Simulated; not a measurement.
# V2Cl2O2, a composed functional: a self-consistent calculation at fixed positions

Program: an electronic-structure code (development build), plane waves with its own PAW datasets. The cell matches entry 2106692 of the Crystallography Open Database, at 0.977 times its volume per atom.

## Input

Lengths are in Å, energies in eV and positions fractional. Keys for the starting density, mixing and convergence are left out.

```yaml
crystal:
  lattice:
    - [3.75097, 0.0, 0.0]
    - [0.0, 3.274657, 0.0]
    - [0.0, 0.0, 7.849253]
  atoms:
    - { symbol: V, position: [0.0, 0.5, 0.1148], spin: 2.0 }
    - { symbol: V, position: [0.5, 0.0, 0.8852], spin: 2.0 }
    - { symbol: Cl, position: [0.0, 0.0, 0.3279] }
    - { symbol: Cl, position: [0.5, 0.5, 0.6721] }
    - { symbol: O, position: [0.0, 0.0, 0.9542] }
    - { symbol: O, position: [0.5, 0.5, 0.0458] }
kpoints:
  mp_grid: { grid: [5, 6, 3], shift: [0, 0, 0] }
magnetization:
  spin_polarized: true
scf:
  occupations: { method: fermi_dirac }
hamiltonian:
  pseudopotentials: { kind: paw }
  xc: { preset: r2scan0, exx: 0.312 }
basis:
  ecutwfc: 500
```

## Result

- Free energy: -9142.4630 eV per cell, -1523.7438 eV per atom (its zero depends on the PAW datasets)
- Energy extrapolated to zero smearing: -9142.4630 eV per cell
- Valence electrons: 52
- k-points at the start of the run: 24
- Spin: collinear
- Total spin moment of the cell: about 4.0 μB

Electrons near each atom are the smooth valence density's integral over a sphere (radii in Å: V 1.40, Cl 1.28, O 0.95). The spheres may overlap, only waves up to 11 Å⁻¹ are summed, and the values aren't ionic charges. The spin moments are the program's own, from other spheres that don't overlap.

| Atom | Electrons | Spin moment, μB |
|---|---|---|
| V 1 | 12.60 | 1.54 |
| V 2 | 12.60 | 1.54 |
| Cl 3 | 6.33 | 0.01 |
| Cl 4 | 6.33 | 0.01 |
| O 5 | 5.88 | 0.03 |
| O 6 | 5.88 | 0.03 |

Long-wave Fourier components of the smooth valence density, as its integral over the cell times exp(-iG·r), in electrons:

| h k l | d, Å | Re | Im |
|---|---|---|---|
| 0 0 1 | 7.849 | 23.0 | 0.00 |
| 0 0 2 | 3.925 | 5.84 | 0.00 |
| 1 0 1 | 3.384 | 0.00 | -16.2 |
| 1 0 -1 | 3.384 | 0.00 | 16.2 |
| 0 1 1 | 3.022 | 0.00 | 7.03 |
| 0 1 -1 | 3.022 | 0.00 | -7.03 |
| 1 0 2 | 2.712 | 0.00 | -5.70 |
| 1 0 -2 | 2.712 | 0.00 | 5.70 |
| 0 0 3 | 2.616 | 2.64 | 0.00 |
| 0 1 2 | 2.514 | 0.00 | 22.8 |
| 0 1 -2 | 2.514 | 0.00 | -22.8 |
| 1 1 0 | 2.467 | -1.27 | 0.00 |
| 1 -1 0 | 2.467 | -1.27 | 0.00 |
| 1 1 1 | 2.353 | -5.02 | 0.00 |

This state isn't known to be the ground state. A hybrid can settle in a wrong state on a partly filled d or f shell, so these values are doubtful.
